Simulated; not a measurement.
# PtI4, PBE: a self-consistent calculation at fixed positions

Program: an electronic-structure code (development build), plane waves with its own PAW datasets. The system is an isolated atom, molecule or cluster in a periodic box.

## Input

Lengths are in Å, energies in eV and positions fractional. Keys for the starting density, mixing and convergence are left out.

```yaml
crystal:
  lattice:
    - [15.630343, 0.0, 0.0]
    - [0.0, 15.856376, 0.0]
    - [0.0, 0.0, 15.41657]
  atoms:
    - { symbol: Pt, position: [0.529474304, 0.482992156, 0.486759575] }
    - { symbol: I, position: [0.549343485, 0.646152036, 0.408057652] }
    - { symbol: I, position: [0.580263646, 0.353847964, 0.363942596] }
    - { symbol: I, position: [0.35896504, 0.464297513, 0.531262837] }
    - { symbol: I, position: [0.64103496, 0.478000687, 0.636057404] }
kpoints:
  mp_grid: { grid: [1, 1, 1], shift: [0.0, 0.0, 0.0] }
magnetization:
  spin_polarized: false
scf:
  occupations: { method: fermi_dirac }
  lower_state_search: "off"
hamiltonian:
  pseudopotentials: { kind: paw }
  xc: pbe
basis:
  ecutwfc: 420
```

## Result

- Free energy: -42572.2195 eV per cell, -8514.4439 eV per atom (its zero depends on the PAW datasets)
- Energy extrapolated to zero smearing: -42572.0028 eV per cell
- Valence electrons: 86
- k-points at the start of the run: 1
- Spin: not polarised

Electrons near each atom are the smooth valence density's integral over a sphere (radii in Å: Pt 1.40, I 1.40). The spheres may overlap, only waves up to 11 Å⁻¹ are summed, and the values aren't ionic charges.

| Atom | Electrons |
|---|---|
| Pt 1 | 16.50 |
| I 2 | 14.93 |
| I 3 | 14.93 |
| I 4 | 14.95 |
| I 5 | 14.93 |

Long-wave Fourier components of the smooth valence density, as its integral over the cell times exp(-iG·r), in electrons:

| h k l | d, Å | Re | Im |
|---|---|---|---|
| 0 1 0 | 15.856 | -70.4 | -7.85 |
| 1 0 0 | 15.630 | -68.7 | 16.3 |
| 0 0 1 | 15.417 | -69.5 | -7.29 |
| 1 1 0 | 11.131 | 56.7 | -6.62 |
| 1 -1 0 | 11.131 | 53.5 | -15.7 |
| 0 1 1 | 11.053 | 57.4 | 3.58 |
| 0 1 -1 | 11.053 | 58.3 | 5.42 |
| 1 0 1 | 10.976 | 57.8 | 2.36 |
| 1 0 -1 | 10.976 | 54.1 | -19.2 |
| 1 1 1 | 9.025 | -43.4 | -2.30 |
| 1 1 -1 | 9.025 | -47.2 | 7.93 |
| 1 -1 1 | 9.025 | -45.2 | 5.36 |
| 1 -1 -1 | 9.025 | -47.2 | 8.51 |
| 0 2 0 | 7.928 | 37.0 | 14.4 |

This state isn't known to be the ground state.
